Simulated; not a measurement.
# Tl3Ge2Ru8K2, a composed functional: a self-consistent calculation at fixed positions

Program: an electronic-structure code (development build), plane waves with its own PAW datasets. The cell is a known structure type with other elements put in, at an estimated volume. It was generated, and needn't be a real material.

## Input

Lengths are in Å, energies in eV and positions fractional. Keys for the starting density, mixing and convergence are left out.

```yaml
crystal:
  lattice:
    - [4.62494005, 4.03012044, 0.0]
    - [4.62494005, -4.03012044, 0.0]
    - [0.7531652, 0.0, -9.28590733]
  atoms:
    - { symbol: Tl, position: [0.63938, 0.36062, 0.5] }
    - { symbol: Tl, position: [0.15704, 0.84296, 0.5] }
    - { symbol: Tl, position: [0.47977, 0.52023, 0.0] }
    - { symbol: Ge, position: [0.10308, 0.42846, 0.27003] }
    - { symbol: Ge, position: [0.57154, 0.89692, 0.72997] }
    - { symbol: Ru, position: [0.226, 0.2706, 0.4598] }
    - { symbol: Ru, position: [0.7294, 0.774, 0.5402] }
    - { symbol: Ru, position: [0.248, 0.2766, 0.0777] }
    - { symbol: Ru, position: [0.7234, 0.752, 0.9223] }
    - { symbol: Ru, position: [0.7606, 0.3964, 0.2591] }
    - { symbol: Ru, position: [0.6036, 0.2394, 0.7409] }
    - { symbol: Ru, position: [0.1622, 0.7646, 0.2555] }
    - { symbol: Ru, position: [0.2354, 0.8378, 0.7445] }
    - { symbol: K, position: [0.6326, 0.936, 0.2286] }
    - { symbol: K, position: [0.064, 0.3674, 0.7714] }
kpoints:
  mp_grid: { grid: [3, 3, 2], shift: [0.5, 0.5, 0.5] }
magnetization:
  spin_polarized: false
scf:
  occupations: { method: fermi_dirac, width: 0.0156 }
  lower_state_search: "off"
hamiltonian:
  pseudopotentials: { kind: paw }
  xc:
    exchange: { pbe: { weight: 1.0, kappa: 1.289, mu: 0.2151 } }
    correlation: pbesol
basis:
  ecutwfc: 420
```

## Result

- Free energy: -93167.1095 eV per cell, -6211.1406 eV per atom (its zero depends on the PAW datasets)
- Energy extrapolated to zero smearing: -93167.0927 eV per cell
- Valence electrons: 213
- k-points at the start of the run: 6
- Spin: not polarised

Electrons near each atom are the smooth valence density's integral over a sphere (radii in Å: Tl 1.40, Ge 1.40, Ru 1.40, K 1.40). The spheres may overlap, only waves up to 11 Å⁻¹ are summed, and the values aren't ionic charges.

| Atom | Electrons |
|---|---|
| Tl 1 | 11.81 |
| Tl 2 | 11.77 |
| Tl 3 | 11.89 |
| Ge 4 | 14.71 |
| Ge 5 | 14.71 |
| Ru 6 | 15.20 |
| Ru 7 | 15.20 |
| Ru 8 | 15.35 |
| Ru 9 | 15.35 |
| Ru 10 | 15.31 |
| Ru 11 | 15.31 |
| Ru 12 | 15.27 |
| Ru 13 | 15.27 |
| K 14 | 7.93 |
| K 15 | 7.93 |

Long-wave Fourier components of the smooth valence density, as its integral over the cell times exp(-iG·r), in electrons:

| h k l | d, Å | Re | Im |
|---|---|---|---|
| 0 0 1 | 9.286 | -18.5 | 0.00 |
| 0 1 0 | 6.068 | -14.7 | 5.18 |
| 1 0 0 | 6.068 | -14.7 | -5.18 |
| 0 1 1 | 5.208 | -27.3 | 29.3 |
| 1 0 1 | 5.208 | -27.3 | -29.3 |
| 0 1 -1 | 4.960 | 5.81 | -27.8 |
| 1 0 -1 | 4.960 | 5.81 | 27.8 |
| 0 0 2 | 4.643 | -21.0 | 0.00 |
| 1 1 0 | 4.610 | -20.1 | 0.00 |
| 1 1 1 | 4.269 | -5.36 | 0.00 |
| 1 -1 0 | 4.030 | 0.82 | -4.46 |
| 1 1 -1 | 4.002 | -8.90 | 0.00 |
| 0 1 2 | 3.786 | -13.0 | -9.44 |
| 1 0 2 | 3.786 | -13.0 | 9.44 |

This state isn't known to be the ground state.
